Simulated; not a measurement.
# F6FeNb, PBE: a self-consistent calculation at fixed positions

Program: an electronic-structure code (development build), plane waves with its own PAW datasets. The cell is strained, with displaced atoms. It was generated, and needn't be a real material.

## Input

Lengths are in Å, energies in eV and positions fractional. Keys for the starting density, mixing and convergence are left out.

```yaml
crystal:
  lattice:
    - [5.583304, 0.073969, 0.008223]
    - [-2.727593, 4.730054, 0.071261]
    - [-2.763183, 1.627348, 4.762718]
  atoms:
    - { symbol: F, position: [0.344856, 0.255229, 0.243615] }
    - { symbol: F, position: [0.756193, 0.845694, 0.269146] }
    - { symbol: F, position: [0.164316, 0.666532, 0.242341] }
    - { symbol: F, position: [0.672208, 0.729585, 0.743625] }
    - { symbol: F, position: [0.266059, 0.173493, 0.755676] }
    - { symbol: F, position: [0.839539, 0.343194, 0.725449] }
    - { symbol: Fe, position: [0.017424, 0.990458, 0.009345], spin: 4, spin_axis: [0.02126, 0.32974, 0.94383] }
    - { symbol: Nb, position: [0.510658, 0.505419, 0.487218], spin: 1, spin_axis: [0.74681, -0.21068, -0.63078] }
kpoints:
  mp_grid: { grid: [4, 4, 4], shift: [0.0, 0.0, 0.0] }
magnetization:
  noncollinear: true
  spin_orbit: false
scf:
  occupations: { method: methfessel_paxton, width: 0.0255 }
hamiltonian:
  pseudopotentials: { kind: paw }
  xc: pbe
basis:
  ecutwfc: 420
```

## Result

- Free energy: -13886.8980 eV per cell, -1735.8623 eV per atom (its zero depends on the PAW datasets)
- Energy extrapolated to zero smearing: -13886.8980 eV per cell
- Valence electrons: 71
- k-points at the start of the run: 36
- Spin: spinor wavefunctions
- Total spin moment of the cell: about (0.0, 1.0, 2.8) μB

Electrons near each atom are the smooth valence density's integral over a sphere (radii in Å: F 0.96, Fe 1.40, Nb 1.40). The spheres may overlap, only waves up to 11 Å⁻¹ are summed, and the values aren't ionic charges. The spin moments are the program's own, under a smooth weight round each atom that overlaps its neighbours', so an atom can show some of a neighbour's spin and they needn't add up to the total.

| Atom | Electrons | Spin moment (x, y, z), μB |
|---|---|---|
| F 1 | 6.72 | 0.00, 0.03, 0.09 |
| F 2 | 6.73 | 0.00, 0.01, 0.02 |
| F 3 | 6.74 | 0.00, 0.07, 0.20 |
| F 4 | 6.72 | 0.00, 0.01, 0.04 |
| F 5 | 6.71 | 0.00, 0.04, 0.10 |
| F 6 | 6.71 | 0.00, 0.01, 0.04 |
| Fe 7 | 15.36 | -0.03, 1.14, 3.25 |
| Nb 8 | 11.60 | 0.01, -0.20, -0.59 |

Long-wave Fourier components of the smooth valence density, as its integral over the cell times exp(-iG·r), in electrons:

| h k l | d, Å | Re | Im |
|---|---|---|---|
| 0 0 1 | 4.740 | 2.90 | -1.51 |
| 1 0 0 | 4.636 | 3.79 | -0.56 |
| 1 -1 -1 | 4.534 | 3.07 | -1.83 |
| 0 1 0 | 4.475 | 2.99 | 0.83 |
| 0 1 1 | 4.017 | 29.8 | -1.33 |
| 1 0 -1 | 3.986 | 29.2 | -4.11 |
| 1 -1 0 | 3.931 | 29.7 | -3.88 |
| 1 0 1 | 2.897 | 9.31 | -4.10 |
| 1 -1 -2 | 2.868 | 9.84 | -3.24 |
| 0 1 -1 | 2.807 | 9.60 | 1.64 |
| 1 1 0 | 2.793 | 4.04 | -0.13 |
| 2 -1 -1 | 2.791 | 5.13 | -3.75 |
| 1 -2 -1 | 2.729 | 2.20 | 0.51 |
| 0 1 2 | 2.477 | 4.14 | 0.77 |

This state isn't known to be the ground state.
